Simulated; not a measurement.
# SnZrF, PBEsol: a self-consistent calculation at fixed positions

Program: an electronic-structure code (development build), plane waves with its own PAW datasets. The system is an isolated atom, molecule or cluster in a periodic box.

## Input

Lengths are in Å, energies in eV and positions fractional. Keys for the starting density, mixing and convergence are left out.

```yaml
crystal:
  lattice:
    - [10.579066, 0.0, 0.0]
    - [0.0, 10.444362, 0.0]
    - [0.0, 0.0, 13.36184]
  atoms:
    - { symbol: Sn, position: [0.455033625, 0.539097697, 0.360267062] }
    - { symbol: Zr, position: [0.544966375, 0.460902303, 0.639732938] }
    - { symbol: F, position: [0.46424763, 0.48984513, 0.508851285] }
kpoints:
  mp_grid: { grid: [1, 1, 1], shift: [0.0, 0.0, 0.0] }
magnetization:
  spin_polarized: false
scf:
  occupations: { method: gaussian, width: 0.0848 }
  lower_state_search: "off"
hamiltonian:
  pseudopotentials: { kind: paw }
  xc: pbesol
basis:
  ecutwfc: 420
```

## Result

- Free energy: -10870.7025 eV per cell, -3623.5675 eV per atom (its zero depends on the PAW datasets)
- Energy extrapolated to zero smearing: -10870.6267 eV per cell
- Valence electrons: 33
- k-points at the start of the run: 1
- Spin: not polarised

Electrons near each atom are the smooth valence density's integral over a sphere (radii in Å: Sn 1.40, Zr 1.40, F 0.96). The spheres may overlap, only waves up to 11 Å⁻¹ are summed, and the values aren't ionic charges.

| Atom | Electrons |
|---|---|
| Sn 1 | 12.11 |
| Zr 2 | 9.89 |
| F 3 | 6.74 |

Long-wave Fourier components of the smooth valence density, as its integral over the cell times exp(-iG·r), in electrons:

| h k l | d, Å | Re | Im |
|---|---|---|---|
| 0 0 1 | 13.362 | -22.9 | -1.24 |
| 1 0 0 | 10.579 | -30.0 | -2.13 |
| 0 1 0 | 10.444 | -30.3 | 0.10 |
| 1 0 1 | 8.294 | 16.1 | 3.06 |
| 1 0 -1 | 8.294 | 25.8 | 0.59 |
| 0 1 1 | 8.229 | 25.5 | 1.38 |
| 0 1 -1 | 8.229 | 16.9 | -1.21 |
| 1 1 0 | 7.432 | 29.1 | 2.01 |
| 1 -1 0 | 7.432 | 26.2 | 2.22 |
| 0 0 2 | 6.681 | 2.56 | 1.44 |
| 1 1 1 | 6.495 | -19.9 | -3.30 |
| 1 1 -1 | 6.495 | -20.8 | -0.47 |
| 1 -1 1 | 6.495 | -10.3 | -2.85 |
| 1 -1 -1 | 6.495 | -26.9 | -0.63 |

This state isn't known to be the ground state.
